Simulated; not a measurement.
# Li4Br2Zr, BLYP: a self-consistent calculation at fixed positions

Program: an electronic-structure code (development build), plane waves with its own PAW datasets. The cell is a known structure type with other elements put in, then strained and with its atoms displaced. It was generated, and needn't be a real material.

## Input

Lengths are in Å, energies in eV and positions fractional. Keys for the starting density, mixing and convergence are left out.

```yaml
crystal:
  lattice:
    - [5.136472, 0.031717, 0.087086]
    - [-2.540768, 4.418512, -0.079822]
    - [-2.447285, 1.408487, 6.551003]
  atoms:
    - { symbol: Li, position: [0.778589, 0.214743, 0.36809] }
    - { symbol: Li, position: [0.210361, 0.825152, 0.650345] }
    - { symbol: Li, position: [0.923663, 0.034683, 0.782741] }
    - { symbol: Li, position: [0.03319, 0.898197, 0.203933] }
    - { symbol: Br, position: [0.629443, 0.296393, 0.902627] }
    - { symbol: Br, position: [0.316641, 0.581432, 0.055978] }
    - { symbol: Zr, position: [0.444629, 0.461024, 0.511596] }
kpoints:
  mp_grid: { grid: [4, 4, 3], shift: [0.0, 0.0, 0.0] }
magnetization:
  spin_polarized: false
scf:
  occupations: { method: gaussian, width: 0.1895 }
  lower_state_search: "off"
hamiltonian:
  pseudopotentials: { kind: paw }
  xc: blyp
basis:
  ecutwfc: 420
```

## Result

- Free energy: -10607.5104 eV per cell, -1515.3586 eV per atom (its zero depends on the PAW datasets)
- Energy extrapolated to zero smearing: -10607.4467 eV per cell
- Valence electrons: 38
- k-points at the start of the run: 26
- Spin: not polarised

Electrons near each atom are the smooth valence density's integral over a sphere (radii in Å: Li 1.40, Br 1.40, Zr 1.40). The spheres may overlap, only waves up to 11 Å⁻¹ are summed, and the values aren't ionic charges.

| Atom | Electrons |
|---|---|
| Li 1 | 2.59 |
| Li 2 | 2.64 |
| Li 3 | 2.46 |
| Li 4 | 2.39 |
| Br 5 | 6.17 |
| Br 6 | 6.11 |
| Zr 7 | 9.92 |

Long-wave Fourier components of the smooth valence density, as its integral over the cell times exp(-iG·r), in electrons:

| h k l | d, Å | Re | Im |
|---|---|---|---|
| 0 0 1 | 6.603 | -2.15 | 2.32 |
| 1 0 0 | 4.378 | -7.74 | -3.16 |
| 0 1 0 | 4.342 | -7.86 | -3.52 |
| 1 -1 -1 | 4.279 | -9.83 | 0.47 |
| 1 -1 0 | 4.093 | 4.58 | 0.58 |
| 1 0 -1 | 4.041 | 4.53 | 2.97 |
| 0 1 1 | 4.022 | 4.62 | 1.92 |
| 1 0 1 | 3.353 | 2.35 | -0.15 |
| 0 1 -1 | 3.331 | 1.14 | 0.21 |
| 0 0 2 | 3.302 | 6.49 | -0.17 |
| 1 -1 -2 | 3.237 | 1.74 | 5.50 |
| 1 -1 1 | 3.006 | -3.39 | 0.24 |
| 1 0 -2 | 2.933 | -2.13 | -2.57 |
| 0 1 2 | 2.930 | -3.56 | -1.00 |

This state isn't known to be the ground state.
